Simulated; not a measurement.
# Cu2H, r2SCAN: a self-consistent calculation at fixed positions

Program: an electronic-structure code (development build), plane waves with its own PAW datasets. The cell is disordered. It was generated, and needn't be a real material.

## Input

Lengths are in Å, energies in eV and positions fractional. Keys for the starting density, mixing and convergence are left out.

```yaml
crystal:
  lattice:
    - [2.829351, 0.327687, -0.110804]
    - [-0.030807, 3.131241, 0.389577]
    - [0.573148, -0.616758, 3.571262]
  atoms:
    - { symbol: Cu, position: [0.557825, 0.333188, 0.874653] }
    - { symbol: Cu, position: [0.03797, 0.890093, 0.291381] }
    - { symbol: H, position: [0.564928, 0.525249, 0.396587] }
kpoints:
  mp_grid: { grid: [6, 6, 5], shift: [0.0, 0.5, 0.5] }
magnetization:
  spin_polarized: false
scf:
  occupations: { method: cold, width: 0.0215 }
  lower_state_search: "off"
hamiltonian:
  pseudopotentials: { kind: paw }
  xc: r2scan
basis:
  ecutwfc: 500
```

## Result

- Free energy: -13277.2556 eV per cell, -4425.7519 eV per atom (its zero depends on the PAW datasets)
- Energy extrapolated to zero smearing: -13277.2556 eV per cell
- Valence electrons: 39
- k-points at the start of the run: 90
- Spin: not polarised

Electrons near each atom are the smooth valence density's integral over a sphere (radii in Å: Cu 1.40, H 0.66). The spheres may overlap, only waves up to 11 Å⁻¹ are summed, and the values aren't ionic charges.

| Atom | Electrons |
|---|---|
| Cu 1 | 18.43 |
| Cu 2 | 18.45 |
| H 3 | 0.62 |

Long-wave Fourier components of the smooth valence density, as its integral over the cell times exp(-iG·r), in electrons:

| h k l | d, Å | Re | Im |
|---|---|---|---|
| 0 0 1 | 3.645 | 6.52 | -4.48 |
| 0 1 0 | 3.135 | 3.40 | -3.28 |
| 1 0 0 | 2.821 | -0.04 | 1.92 |
| 0 1 -1 | 2.449 | -22.9 | 3.83 |
| 1 0 1 | 2.352 | -17.2 | -16.4 |
| 0 1 1 | 2.311 | 9.04 | -23.4 |
| 1 1 0 | 2.216 | 21.0 | 12.9 |
| 1 0 -1 | 2.127 | -4.89 | 22.5 |
| 1 -1 0 | 1.995 | 9.01 | -20.5 |
| 1 1 1 | 1.928 | 2.84 | 0.13 |
| 1 1 -1 | 1.861 | 3.55 | 7.38 |
| 1 -1 1 | 1.838 | -1.55 | -10.3 |
| 0 0 2 | 1.823 | -9.12 | 16.1 |
| 1 -1 -1 | 1.674 | 0.14 | -0.01 |

This state isn't known to be the ground state.
